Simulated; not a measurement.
# Co4C4O12, PBE +U: a self-consistent calculation at fixed positions

Program: an electronic-structure code (development build), plane waves with its own PAW datasets. The cell matches entry 1548825 of the Crystallography Open Database, at 1.028 times its volume per atom.

## Input

Lengths are in Å, energies in eV and positions fractional. Keys for the starting density, mixing and convergence are left out.

```yaml
crystal:
  lattice:
    - [0.0, 2.71666299, 10.06860003]
    - [-2.35269172, -1.3583214, 10.06860003]
    - [2.35269172, -1.3583214, 10.06860003]
  atoms:
    - { symbol: Co, position: [0.0, 0.0, 0.0], spin: 3.0 }
    - { symbol: Co, position: [0.5, 0.5, 0.5], spin: 3.0 }
    - { symbol: Co, position: [0.25, 0.25, 0.25], spin: 3.0 }
    - { symbol: Co, position: [0.75, 0.75, 0.75], spin: 3.0 }
    - { symbol: C, position: [0.125, 0.125, 0.125] }
    - { symbol: C, position: [0.625, 0.625, 0.625] }
    - { symbol: C, position: [0.375, 0.375, 0.375] }
    - { symbol: C, position: [0.875, 0.875, 0.875] }
    - { symbol: O, position: [0.125, 0.8484, 0.4016] }
    - { symbol: O, position: [0.625, 0.3484, 0.9016] }
    - { symbol: O, position: [0.4016, 0.125, 0.8484] }
    - { symbol: O, position: [0.9016, 0.625, 0.3484] }
    - { symbol: O, position: [0.3484, 0.9016, 0.625] }
    - { symbol: O, position: [0.8484, 0.4016, 0.125] }
    - { symbol: O, position: [0.375, 0.6516, 0.0984] }
    - { symbol: O, position: [0.875, 0.1516, 0.5984] }
    - { symbol: O, position: [0.0984, 0.375, 0.6516] }
    - { symbol: O, position: [0.5984, 0.875, 0.1516] }
    - { symbol: O, position: [0.1516, 0.5984, 0.875] }
    - { symbol: O, position: [0.6516, 0.0984, 0.375] }
kpoints:
  mp_grid: { grid: [5, 5, 5], shift: [0.0, 0.0, 0.0] }
magnetization:
  spin_polarized: true
scf:
  occupations: { method: cold, width: 0.0386 }
hamiltonian:
  pseudopotentials: { kind: paw }
  xc: pbe
  hubbard:
    projectors: all-electron-ortho-atomic
    sites: [{ species: Co, l: d, u_eff: 1.39 }]
total_charge: -1
basis:
  ecutwfc: 420
```

## Result

- Free energy: -28299.3087 eV per cell, -1414.9654 eV per atom (its zero depends on the PAW datasets)
- Energy extrapolated to zero smearing: -28299.3083 eV per cell
- Valence electrons: 157
- k-points at the start of the run: 19
- Spin: collinear
- Total spin moment of the cell: about 11.0 μB

Electrons near each atom are the smooth valence density's integral over a sphere (radii in Å: Co 1.39, C 1.06, O 0.95). The spheres may overlap, only waves up to 11 Å⁻¹ are summed, and the values aren't ionic charges. The spin moments are the program's own, from other spheres that don't overlap.

| Atom | Electrons | Spin moment, μB |
|---|---|---|
| Co 1 | 16.42 | 2.38 |
| Co 2 | 16.42 | 2.38 |
| Co 3 | 16.42 | 2.38 |
| Co 4 | 16.42 | 2.38 |
| C 5 | 5.80 | 0.01 |
| C 6 | 5.80 | 0.01 |
| C 7 | 5.80 | 0.01 |
| C 8 | 5.80 | 0.01 |
| O 9 | 5.96 | 0.05 |
| O 10 | 5.96 | 0.05 |
| O 11 | 5.96 | 0.05 |
| O 12 | 5.96 | 0.05 |
| O 13 | 5.96 | 0.05 |
| O 14 | 5.96 | 0.05 |
| O 15 | 5.96 | 0.05 |
| O 16 | 5.96 | 0.05 |
| O 17 | 5.96 | 0.05 |
| O 18 | 5.96 | 0.05 |
| O 19 | 5.96 | 0.05 |
| O 20 | 5.96 | 0.05 |

Long-wave Fourier components of the smooth valence density, as its integral over the cell times exp(-iG·r), in electrons:

| h k l | d, Å | Re | Im |
|---|---|---|---|
| 2 1 1 | 3.586 | 31.4 | 0.00 |
| 1 1 2 | 3.586 | 31.4 | 0.00 |
| 1 2 1 | 3.586 | 31.4 | 0.00 |
| 2 3 3 | 2.770 | 66.5 | 0.00 |
| 3 2 3 | 2.770 | 66.5 | 0.00 |
| 3 3 2 | 2.770 | 66.5 | 0.00 |
| 4 4 4 | 2.517 | -7.91 | 0.00 |
| 1 0 -1 | 2.353 | 30.4 | 0.00 |
| 1 -1 0 | 2.353 | 30.4 | 0.00 |
| 0 1 -1 | 2.353 | 30.4 | 0.00 |
| 3 1 2 | 2.131 | 30.2 | 0.00 |
| 3 2 1 | 2.131 | -30.2 | 0.00 |
| 1 2 3 | 2.131 | 30.2 | 0.00 |
| 1 3 2 | 2.131 | -30.2 | 0.00 |

This state isn't known to be the ground state.
